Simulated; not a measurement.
# Cd2Cl2O4H2Sn2Pt4, r2SCAN: a self-consistent calculation at fixed positions

Program: an electronic-structure code (development build), plane waves with its own PAW datasets. The cell is a stack of two films. It was generated, and needn't be a real material.

## Input

Lengths are in Å, energies in eV and positions fractional. Keys for the starting density, mixing and convergence are left out.

```yaml
crystal:
  lattice:
    - [4.057609, 0.05908, -0.023227]
    - [1.977638, -3.39603, 0.031189]
    - [-0.114643, -0.243949, 19.706887]
  atoms:
    - { symbol: Cd, position: [0.717425, 0.313152, 0.362951] }
    - { symbol: Cd, position: [0.014086, 0.680104, 0.133643] }
    - { symbol: Cl, position: [0.698208, 0.36462, 0.055525] }
    - { symbol: Cl, position: [0.017244, 0.693542, 0.287246] }
    - { symbol: O, position: [0.348596, 0.003085, 0.412068] }
    - { symbol: O, position: [0.384349, 0.99119, 0.178599] }
    - { symbol: H, position: [0.344154, 0.040109, 0.365876] }
    - { symbol: H, position: [0.384098, 0.000112, 0.128383] }
    - { symbol: Sn, position: [0.902641, 0.008815, 0.57413] }
    - { symbol: Sn, position: [0.947588, 0.027008, 0.821252] }
    - { symbol: O, position: [0.246322, 0.378083, 0.694261] }
    - { symbol: O, position: [0.603482, 0.637987, 0.937756] }
    - { symbol: Pt, position: [0.261767, 0.324014, 0.864071] }
    - { symbol: Pt, position: [0.599567, 0.675553, 0.624035] }
    - { symbol: Pt, position: [0.281022, 0.328893, 0.542083] }
    - { symbol: Pt, position: [0.618035, 0.629169, 0.779469] }
kpoints:
  mp_grid: { grid: [5, 5, 1], shift: [0.0, 0.0, 0.0] }
magnetization:
  spin_polarized: false
scf:
  occupations: { method: fermi_dirac }
  lower_state_search: "off"
hamiltonian:
  pseudopotentials: { kind: paw }
  xc: r2scan
basis:
  ecutwfc: 500
```

## Result

- Free energy: -83223.7487 eV per cell, -5201.4843 eV per atom (its zero depends on the PAW datasets)
- Energy extrapolated to zero smearing: -83223.6894 eV per cell
- Valence electrons: 180
- k-points at the start of the run: 13
- Spin: not polarised

Electrons near each atom are the smooth valence density's integral over a sphere (radii in Å: Cd 1.40, Cl 1.28, O 0.95, H 0.66, Sn 1.40, Pt 1.40). The spheres may overlap, only waves up to 11 Å⁻¹ are summed, and the values aren't ionic charges.

| Atom | Electrons |
|---|---|
| Cd 1 | 18.46 |
| Cd 2 | 18.46 |
| Cl 3 | 6.15 |
| Cl 4 | 6.19 |
| O 5 | 5.80 |
| O 6 | 5.74 |
| H 7 | 1.23 |
| H 8 | 1.04 |
| Sn 9 | 13.11 |
| Sn 10 | 13.19 |
| O 11 | 5.33 |
| O 12 | 5.27 |
| Pt 13 | 17.17 |
| Pt 14 | 17.13 |
| Pt 15 | 17.39 |
| Pt 16 | 17.28 |

Long-wave Fourier components of the smooth valence density, as its integral over the cell times exp(-iG·r), in electrons:

| h k l | d, Å | Re | Im |
|---|---|---|---|
| 0 0 1 | 19.701 | -15.0 | 25.8 |
| 0 0 2 | 9.851 | -10.9 | -3.31 |
| 0 0 3 | 6.567 | -26.2 | 3.71 |
| 0 0 4 | 4.925 | -49.5 | -39.2 |
| 0 0 5 | 3.940 | 21.4 | 28.4 |
| 1 0 0 | 3.535 | -2.79 | 5.91 |
| 1 0 -1 | 3.493 | 8.10 | 10.9 |
| 1 0 1 | 3.466 | 13.6 | -17.5 |
| 1 1 0 | 3.446 | -3.31 | -0.18 |
| 0 1 0 | 3.424 | -18.7 | -3.07 |
| 1 1 1 | 3.396 | 8.60 | -1.30 |
| 1 1 -1 | 3.393 | -20.2 | 9.19 |
| 0 1 1 | 3.387 | -5.56 | 8.63 |
| 0 1 -1 | 3.359 | -6.59 | 21.9 |

This state isn't known to be the ground state.
